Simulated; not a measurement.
# AgHo, PBE: a self-consistent calculation at fixed positions

Program: an electronic-structure code (development build), plane waves with its own PAW datasets. The cell is a known structure type with other elements put in, at an estimated volume. It was generated, and needn't be a real material.

## Input

Lengths are in Å, energies in eV and positions fractional. Keys for the starting density, mixing and convergence are left out.

```yaml
crystal:
  lattice:
    - [0.0, 2.822414, 2.822414]
    - [2.822414, 0.0, 2.822414]
    - [2.822414, 2.822414, 0.0]
  atoms:
    - { symbol: Ag, position: [0.0, 0.0, 0.0] }
    - { symbol: Ho, position: [0.5, 0.5, 0.5] }
kpoints:
  mp_grid: { grid: [6, 6, 6], shift: [0.0, 0.0, 0.0] }
magnetization:
  spin_polarized: false
scf:
  occupations: { method: fermi_dirac }
  lower_state_search: "off"
hamiltonian:
  pseudopotentials: { kind: paw }
  xc: pbe
basis:
  ecutwfc: 420
```

## Result

- Free energy: -18907.3731 eV per cell, -9453.6865 eV per atom (its zero depends on the PAW datasets)
- Energy extrapolated to zero smearing: -18907.0253 eV per cell
- Valence electrons: 40
- k-points at the start of the run: 16
- Spin: not polarised

Electrons near each atom are the smooth valence density's integral over a sphere (radii in Å: Ag 1.40, Ho 1.40). The spheres may overlap, only waves up to 11 Å⁻¹ are summed, and the values aren't ionic charges.

| Atom | Electrons |
|---|---|
| Ag 1 | 18.31 |
| Ho 2 | 19.07 |

Long-wave Fourier components of the smooth valence density, as its integral over the cell times exp(-iG·r), in electrons:

| h k l | d, Å | Re | Im |
|---|---|---|---|
| 0 1 0 | 3.259 | -0.99 | 0.00 |
| 1 0 0 | 3.259 | -0.99 | 0.00 |
| 1 1 1 | 3.259 | -0.99 | 0.00 |
| 0 0 1 | 3.259 | -0.99 | 0.00 |
| 0 1 1 | 2.822 | 25.0 | 0.00 |
| 1 0 1 | 2.822 | 25.0 | 0.00 |
| 1 1 0 | 2.822 | 25.0 | 0.00 |
| 0 1 -1 | 1.996 | 17.7 | 0.00 |
| 1 0 -1 | 1.996 | 17.7 | 0.00 |
| 1 1 2 | 1.996 | 17.7 | 0.00 |
| 1 2 1 | 1.996 | 17.7 | 0.00 |
| 1 -1 0 | 1.996 | 17.7 | 0.00 |
| 2 1 1 | 1.996 | 17.7 | 0.00 |
| 0 2 1 | 1.702 | -1.13 | 0.00 |

This state isn't known to be the ground state.
